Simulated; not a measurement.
# HfNiSn, a composed functional: a self-consistent calculation at fixed positions

Program: an electronic-structure code (development build), plane waves with its own PAW datasets. The cell is strained, with displaced atoms. It was generated, and needn't be a real material.

## Input

Lengths are in Å, energies in eV and positions fractional. Keys for the starting density, mixing and convergence are left out.

```yaml
crystal:
  lattice:
    - [0.118487, 3.022941, 3.1084]
    - [3.050396, 0.124812, 3.102075]
    - [3.229903, 3.196124, -0.054696]
  atoms:
    - { symbol: Hf, position: [0.017383, 0.958538, 0.969868], spin: 0.0 }
    - { symbol: Ni, position: [0.555174, 0.408902, 0.527507], spin: 2.0 }
    - { symbol: Sn, position: [0.249004, 0.222491, 0.210246], spin: 0.0 }
kpoints:
  mp_grid: { grid: [5, 5, 5], shift: [0, 0, 0] }
magnetization:
  spin_polarized: true
scf:
  occupations: { method: fermi_dirac }
hamiltonian:
  pseudopotentials: { kind: paw }
  xc: { preset: r2scan0, exx: 0.349 }
basis:
  ecutwfc: 500
```

## Result

- Free energy: -27605.8569 eV per cell, -9201.9523 eV per atom (its zero depends on the PAW datasets)
- Energy extrapolated to zero smearing: -27605.8536 eV per cell
- Valence electrons: 58
- k-points at the start of the run: 63
- Spin: collinear
- Total spin moment of the cell: about 1.0 μB

Electrons near each atom are the smooth valence density's integral over a sphere (radii in Å: Hf 1.40, Ni 1.38, Sn 1.40). The spheres may overlap, only waves up to 11 Å⁻¹ are summed, and the values aren't ionic charges. The spin moments are the program's own, from other spheres that don't overlap.

| Atom | Electrons | Spin moment, μB |
|---|---|---|
| Hf 1 | 24.03 | 0.03 |
| Ni 2 | 17.58 | 1.01 |
| Sn 3 | 12.93 | 0.01 |

Long-wave Fourier components of the smooth valence density, as the integral over the cell of the density times exp(-iG·r), in electrons:

| h k l | d, Å | Re | Im |
|---|---|---|---|
| 0 0 1 | 3.721 | 6.97 | -3.10 |
| 1 1 1 | 3.635 | -0.45 | 14.4 |
| 1 0 0 | 3.448 | 5.15 | -6.22 |
| 0 1 0 | 3.439 | 7.50 | -12.0 |
| 1 1 0 | 3.132 | 22.7 | 4.28 |
| 0 1 1 | 3.070 | 20.8 | 9.53 |
| 1 0 1 | 3.036 | 21.2 | -7.55 |
| 1 1 2 | 2.271 | 28.2 | 9.47 |
| 1 0 -1 | 2.213 | 29.8 | -7.40 |
| 0 1 -1 | 2.196 | 27.6 | 8.21 |
| 1 2 1 | 2.172 | 24.9 | 17.4 |
| 2 1 1 | 2.165 | 28.7 | 2.20 |
| 1 -1 0 | 2.061 | 23.6 | -14.1 |
| 0 1 2 | 1.917 | -3.50 | 8.49 |

This state isn't known to be the ground state.
